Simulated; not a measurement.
# Pb2Ru4Hf2S8, PBE: a self-consistent calculation at fixed positions

Program: an electronic-structure code (development build), plane waves with its own PAW datasets. The cell is a known structure type with other elements put in, then strained and with its atoms displaced. It was generated, and needn't be a real material.

## Input

Lengths are in Å, energies in eV and positions fractional. Keys for the starting density, mixing and convergence are left out.

```yaml
crystal:
  lattice:
    - [-0.079114, 7.746188, 0.018245]
    - [7.227646, -3.947557, -0.0248]
    - [2.072025, -0.035519, -6.029811]
  atoms:
    - { symbol: Pb, position: [0.628557, 0.010796, 0.744138] }
    - { symbol: Pb, position: [0.368449, 0.001281, 0.260913] }
    - { symbol: Ru, position: [0.620929, 0.496001, 0.765405] }
    - { symbol: Ru, position: [0.12893, 0.508635, 0.730602] }
    - { symbol: Ru, position: [0.382728, 0.510112, 0.231878] }
    - { symbol: Ru, position: [0.87286, 0.501996, 0.263751] }
    - { symbol: Hf, position: [0.119004, 0.998845, 0.757087] }
    - { symbol: Hf, position: [0.884935, 0.00859, 0.250552] }
    - { symbol: S, position: [0.193878, 0.200829, 0.999693] }
    - { symbol: S, position: [0.004778, 0.797784, 0.497498] }
    - { symbol: S, position: [0.8028, 0.810888, 0.00283] }
    - { symbol: S, position: [0.005149, 0.200172, 0.487251] }
    - { symbol: S, position: [0.44835, 0.221331, 0.528997] }
    - { symbol: S, position: [0.219472, 0.780595, 0.968329] }
    - { symbol: S, position: [0.54059, 0.778521, 0.478614] }
    - { symbol: S, position: [0.770107, 0.223323, 0.02344] }
kpoints:
  mp_grid: { grid: [3, 3, 3], shift: [0.0, 0.5, 0.5] }
magnetization:
  spin_polarized: false
scf:
  occupations: { method: fermi_dirac }
  lower_state_search: "off"
hamiltonian:
  pseudopotentials: { kind: paw }
  xc: pbe
basis:
  ecutwfc: 420
```

## Result

- Free energy: -85981.5922 eV per cell, -5373.8495 eV per atom (its zero depends on the PAW datasets)
- Energy extrapolated to zero smearing: -85981.0988 eV per cell
- Valence electrons: 192
- k-points at the start of the run: 14
- Spin: not polarised

Electrons near each atom are the smooth valence density's integral over a sphere (radii in Å: Pb 1.40, Ru 1.40, Hf 1.40, S 1.32). The spheres may overlap, only waves up to 11 Å⁻¹ are summed, and the values aren't ionic charges.

| Atom | Electrons |
|---|---|
| Pb 1 | 12.00 |
| Pb 2 | 12.01 |
| Ru 3 | 14.52 |
| Ru 4 | 14.53 |
| Ru 5 | 14.52 |
| Ru 6 | 14.53 |
| Hf 7 | 24.31 |
| Hf 8 | 24.31 |
| S 9 | 5.50 |
| S 10 | 5.44 |
| S 11 | 5.49 |
| S 12 | 5.50 |
| S 13 | 5.38 |
| S 14 | 5.39 |
| S 15 | 5.32 |
| S 16 | 5.35 |

Long-wave Fourier components of the smooth valence density, as its integral over the cell times exp(-iG·r), in electrons:

| h k l | d, Å | Re | Im |
|---|---|---|---|
| 0 1 0 | 6.792 | 24.1 | -0.63 |
| 1 -1 0 | 6.781 | 21.7 | -0.87 |
| 1 0 0 | 6.677 | 22.8 | -1.03 |
| 0 0 1 | 6.025 | -0.23 | -0.10 |
| 0 1 1 | 5.484 | -0.35 | -0.27 |
| 1 -1 -1 | 4.932 | -15.3 | 0.61 |
| 1 0 1 | 4.869 | 18.2 | -0.60 |
| 1 -1 1 | 4.171 | 19.1 | -1.39 |
| 1 0 -1 | 4.161 | -15.0 | 1.32 |
| 1 -2 0 | 3.940 | 16.0 | 0.95 |
| 0 1 -1 | 3.916 | 0.52 | -0.15 |
| 1 1 0 | 3.879 | 20.7 | -0.56 |
| 2 -1 0 | 3.872 | 0.13 | -0.50 |
| 1 -2 -1 | 3.840 | -18.1 | -1.58 |

This state isn't known to be the ground state.
